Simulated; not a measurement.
# BRh3Dy, PBE: a self-consistent calculation at fixed positions

Program: an electronic-structure code (development build), plane waves with its own PAW datasets. The cell is strained, with displaced atoms. It was generated, and needn't be a real material.

## Input

Lengths are in Å, energies in eV and positions fractional. Keys for the starting density, mixing and convergence are left out.

```yaml
crystal:
  lattice:
    - [4.191661, 0.000547, 0.000246]
    - [0.000547, 4.182925, -0.004221]
    - [0.000246, -0.004221, 4.183174]
  atoms:
    - { symbol: B, position: [0.490771, 0.511471, 0.499682] }
    - { symbol: Rh, position: [0.008773, 0.52512, 0.494226] }
    - { symbol: Rh, position: [0.488005, 0.999607, 0.497463] }
    - { symbol: Rh, position: [0.497585, 0.502901, 0.00427] }
    - { symbol: Dy, position: [0.025962, 0.999227, 0.985423] }
kpoints:
  mp_grid: { grid: [4, 4, 4], shift: [0.5, 0.5, 0.5] }
magnetization:
  spin_polarized: false
scf:
  occupations: { method: fermi_dirac }
  lower_state_search: "off"
hamiltonian:
  pseudopotentials: { kind: paw }
  xc: pbe
basis:
  ecutwfc: 420
```

## Result

- Free energy: -29969.3922 eV per cell, -5993.8784 eV per atom (its zero depends on the PAW datasets)
- Energy extrapolated to zero smearing: -29968.9379 eV per cell
- Valence electrons: 74
- k-points at the start of the run: 32
- Spin: not polarised

Electrons near each atom are the smooth valence density's integral over a sphere (radii in Å: B 1.15, Rh 1.40, Dy 1.40). The spheres may overlap, only waves up to 11 Å⁻¹ are summed, and the values aren't ionic charges.

| Atom | Electrons |
|---|---|
| B 1 | 3.46 |
| Rh 2 | 16.47 |
| Rh 3 | 16.47 |
| Rh 4 | 16.46 |
| Dy 5 | 18.03 |

Long-wave Fourier components of the smooth valence density, as its integral over the cell times exp(-iG·r), in electrons:

| h k l | d, Å | Re | Im |
|---|---|---|---|
| 1 0 0 | 4.192 | -0.07 | -4.57 |
| 0 0 1 | 4.183 | 0.06 | 0.35 |
| 0 1 0 | 4.183 | 0.29 | 2.59 |
| 1 1 0 | 2.961 | 3.35 | -0.61 |
| 1 0 1 | 2.961 | 3.16 | 0.49 |
| 0 1 -1 | 2.961 | 2.99 | -3.19 |
| 1 0 -1 | 2.961 | 2.86 | -1.93 |
| 1 -1 0 | 2.961 | 3.12 | -3.42 |
| 0 1 1 | 2.955 | 3.10 | 0.11 |
| 1 1 -1 | 2.418 | 34.9 | -3.97 |
| 1 -1 1 | 2.418 | 35.3 | 1.06 |
| 1 1 1 | 2.415 | 35.2 | -1.66 |
| 1 -1 -1 | 2.415 | 35.0 | -1.25 |
| 2 0 0 | 2.096 | 30.5 | -2.34 |

This state isn't known to be the ground state.
